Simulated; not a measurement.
# HgPbSn, a composed functional: a self-consistent calculation at fixed positions

Program: an electronic-structure code (development build), plane waves with its own PAW datasets. The cell is a known structure type with other elements put in, then strained and with its atoms displaced. It was generated, and needn't be a real material.

## Input

Lengths are in Å, energies in eV and positions fractional. Keys for the starting density, mixing and convergence are left out.

```yaml
crystal:
  lattice:
    - [0.000403, 3.489261, 3.475095]
    - [3.472878, -0.002655, 3.478153]
    - [3.48155, 3.500991, -0.011327]
  atoms:
    - { symbol: Hg, position: [0.500294, 0.51036, 0.502288] }
    - { symbol: Pb, position: [0.998211, 0.999603, 8.6e-05] }
    - { symbol: Sn, position: [0.248082, 0.243997, 0.255829] }
kpoints:
  mp_grid: { grid: [5, 5, 5], shift: [0.5, 0.5, 0.0] }
magnetization:
  spin_polarized: false
scf:
  occupations: { method: methfessel_paxton, width: 0.0339 }
  lower_state_search: "off"
hamiltonian:
  pseudopotentials: { kind: paw }
  xc: { exchange: r2scan, correlation: pbe }
basis:
  ecutwfc: 500
```

## Result

- Free energy: -31782.7213 eV per cell, -10594.2404 eV per atom (its zero depends on the PAW datasets)
- Energy extrapolated to zero smearing: -31782.7213 eV per cell
- Valence electrons: 48
- k-points at the start of the run: 63
- Spin: not polarised

Electrons near each atom are the smooth valence density's integral over a sphere (radii in Å: Hg 1.40, Pb 1.40, Sn 1.40). The spheres may overlap, only waves up to 11 Å⁻¹ are summed, and the values aren't ionic charges.

| Atom | Electrons |
|---|---|
| Hg 1 | 18.60 |
| Pb 2 | 12.02 |
| Sn 3 | 12.27 |

Long-wave Fourier components of the smooth valence density, as its integral over the cell times exp(-iG·r), in electrons:

| h k l | d, Å | Re | Im |
|---|---|---|---|
| 0 0 1 | 4.037 | -5.99 | -9.86 |
| 0 1 0 | 4.023 | -5.21 | -9.05 |
| 1 1 1 | 4.019 | -5.70 | 11.4 |
| 1 0 0 | 4.019 | -5.50 | -9.92 |
| 1 0 1 | 3.496 | 13.5 | 0.09 |
| 1 1 0 | 3.482 | 13.4 | -1.27 |
| 0 1 1 | 3.477 | 13.4 | -1.10 |
| 0 1 -1 | 2.472 | 23.0 | -0.01 |
| 1 1 2 | 2.469 | 22.9 | -1.07 |
| 1 0 -1 | 2.463 | 22.9 | 0.52 |
| 2 1 1 | 2.462 | 22.9 | -0.55 |
| 1 -1 0 | 2.462 | 22.9 | 0.53 |
| 1 2 1 | 2.458 | 22.7 | -1.07 |
| 1 0 2 | 2.111 | -3.41 | 5.83 |

This state isn't known to be the ground state.
